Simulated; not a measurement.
# Zr4W8, PBE: a self-consistent calculation at fixed positions

Program: an electronic-structure code (development build), plane waves with its own PAW datasets. The cell is disordered. It was generated, and needn't be a real material.

## Input

Lengths are in Å, energies in eV and positions fractional. Keys for the starting density, mixing and convergence are left out.

```yaml
crystal:
  lattice:
    - [4.838196, 0.270258, -0.75028]
    - [0.546839, 6.258898, 1.016677]
    - [0.752529, -0.121768, 7.191768]
  atoms:
    - { symbol: Zr, position: [0.592196, 0.609285, 0.308524] }
    - { symbol: Zr, position: [0.396137, 0.033376, 0.329615] }
    - { symbol: Zr, position: [0.600568, 0.904076, 0.967129] }
    - { symbol: Zr, position: [0.544295, 0.249518, 0.618017] }
    - { symbol: W, position: [0.121681, 0.028705, 0.756953] }
    - { symbol: W, position: [0.926746, 0.876488, 0.431573] }
    - { symbol: W, position: [0.387137, 0.700285, 0.631688] }
    - { symbol: W, position: [0.1255, 0.804783, 0.110982] }
    - { symbol: W, position: [0.292544, 0.347751, 0.988013] }
    - { symbol: W, position: [0.997544, 0.446749, 0.665334] }
    - { symbol: W, position: [0.119471, 0.427804, 0.317252] }
    - { symbol: W, position: [0.804372, 0.220258, 0.121711] }
kpoints:
  mp_grid: { grid: [4, 3, 3], shift: [0.5, 0.0, 0.0] }
magnetization:
  spin_polarized: false
scf:
  occupations: { method: fermi_dirac }
  lower_state_search: "off"
hamiltonian:
  pseudopotentials: { kind: paw }
  xc: pbe
basis:
  ecutwfc: 420
```

## Result

- Free energy: -99803.1802 eV per cell, -8316.9317 eV per atom (its zero depends on the PAW datasets)
- Energy extrapolated to zero smearing: -99802.9574 eV per cell
- Valence electrons: 160
- k-points at the start of the run: 18
- Spin: not polarised

Electrons near each atom are the smooth valence density's integral over a sphere (radii in Å: Zr 1.40, W 1.40). The spheres may overlap, only waves up to 11 Å⁻¹ are summed, and the values aren't ionic charges.

| Atom | Electrons |
|---|---|
| Zr 1 | 10.63 |
| Zr 2 | 10.72 |
| Zr 3 | 10.46 |
| Zr 4 | 10.38 |
| W 5 | 12.63 |
| W 6 | 12.68 |
| W 7 | 12.59 |
| W 8 | 12.81 |
| W 9 | 12.50 |
| W 10 | 12.67 |
| W 11 | 12.86 |
| W 12 | 12.56 |

Long-wave Fourier components of the smooth valence density, as its integral over the cell times exp(-iG·r), in electrons:

| h k l | d, Å | Re | Im |
|---|---|---|---|
| 0 0 1 | 7.132 | -5.94 | -9.66 |
| 0 1 0 | 6.243 | 4.33 | -1.89 |
| 0 1 1 | 5.116 | 13.6 | -7.45 |
| 1 0 0 | 4.860 | 5.83 | -17.7 |
| 0 1 -1 | 4.367 | 3.40 | -9.03 |
| 1 0 -1 | 4.151 | -7.70 | 0.12 |
| 1 1 0 | 4.088 | 0.30 | 2.71 |
| 1 0 1 | 3.893 | 6.14 | -3.12 |
| 1 -1 0 | 3.624 | -4.34 | 6.18 |
| 1 1 1 | 3.618 | 6.95 | 5.48 |
| 0 0 2 | 3.566 | -5.33 | -11.9 |
| 1 1 -1 | 3.479 | -5.05 | 1.39 |
| 1 -1 -1 | 3.435 | -0.67 | 4.89 |
| 0 1 2 | 3.332 | 0.36 | 11.4 |

This state isn't known to be the ground state.
